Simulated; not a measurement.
# CuO2Ca2Br2, r2SCAN: a self-consistent calculation at fixed positions

Program: an electronic-structure code (development build), plane waves with its own PAW datasets. The cell is a slab in vacuum. It was generated, and needn't be a real material.

## Input

Lengths are in Å, energies in eV and positions fractional. Keys for the starting density, mixing and convergence are left out.

```yaml
crystal:
  lattice:
    - [5.263769, 0.0, 0.0]
    - [2.500789, -8.767662, 0.0]
    - [0.0, 0.0, 13.659068]
  atoms:
    - { symbol: Cu, position: [0.60853, 0.009384, 0.145773] }
    - { symbol: O, position: [0.899969, 0.987934, 0.045822] }
    - { symbol: O, position: [0.380766, 0.006968, 0.041653] }
    - { symbol: Ca, position: [0.01681, 0.185901, 0.148343] }
    - { symbol: Ca, position: [0.196219, 0.821462, 0.164794] }
    - { symbol: Br, position: [0.786806, 0.67289, 0.152096] }
    - { symbol: Br, position: [0.413472, 0.356436, 0.151123] }
kpoints:
  mp_grid: { grid: [4, 2, 1], shift: [0.0, 0.5, 0.0] }
magnetization:
  spin_polarized: false
scf:
  occupations: { method: fermi_dirac, width: 0.0422 }
  lower_state_search: "off"
hamiltonian:
  pseudopotentials: { kind: paw }
  xc: r2scan
basis:
  ecutwfc: 500
```

## Result

- Free energy: -16998.3251 eV per cell, -2428.3322 eV per atom (its zero depends on the PAW datasets)
- Energy extrapolated to zero smearing: -16998.3050 eV per cell
- Valence electrons: 65
- k-points at the start of the run: 4
- Spin: not polarised

Electrons near each atom are the smooth valence density's integral over a sphere (radii in Å: Cu 1.40, O 0.95, Ca 1.40, Br 1.40). The spheres may overlap, only waves up to 11 Å⁻¹ are summed, and the values aren't ionic charges.

| Atom | Electrons |
|---|---|
| Cu 1 | 18.65 |
| O 2 | 5.42 |
| O 3 | 5.42 |
| Ca 4 | 8.34 |
| Ca 5 | 8.35 |
| Br 6 | 6.09 |
| Br 7 | 6.07 |

Long-wave Fourier components of the smooth valence density, as its integral over the cell times exp(-iG·r), in electrons:

| h k l | d, Å | Re | Im |
|---|---|---|---|
| 0 0 1 | 13.659 | 41.5 | -44.6 |
| 0 1 0 | 8.768 | 30.5 | -0.41 |
| 0 1 1 | 7.378 | 22.5 | -18.6 |
| 0 1 -1 | 7.378 | 22.4 | 16.9 |
| 0 0 2 | 6.830 | -4.98 | -50.1 |
| 0 1 2 | 5.388 | 3.70 | -24.0 |
| 0 1 -2 | 5.388 | 5.84 | 21.8 |
| 1 0 0 | 5.062 | -6.22 | 4.79 |
| 1 1 0 | 5.020 | -7.45 | 7.48 |
| 1 0 1 | 4.746 | -0.05 | 8.04 |
| 1 0 -1 | 4.746 | -7.52 | -1.64 |
| 1 1 1 | 4.712 | 0.90 | 9.81 |
| 1 1 -1 | 4.712 | -10.8 | -0.89 |
| 0 0 3 | 4.553 | -31.7 | -19.7 |

This state isn't known to be the ground state.
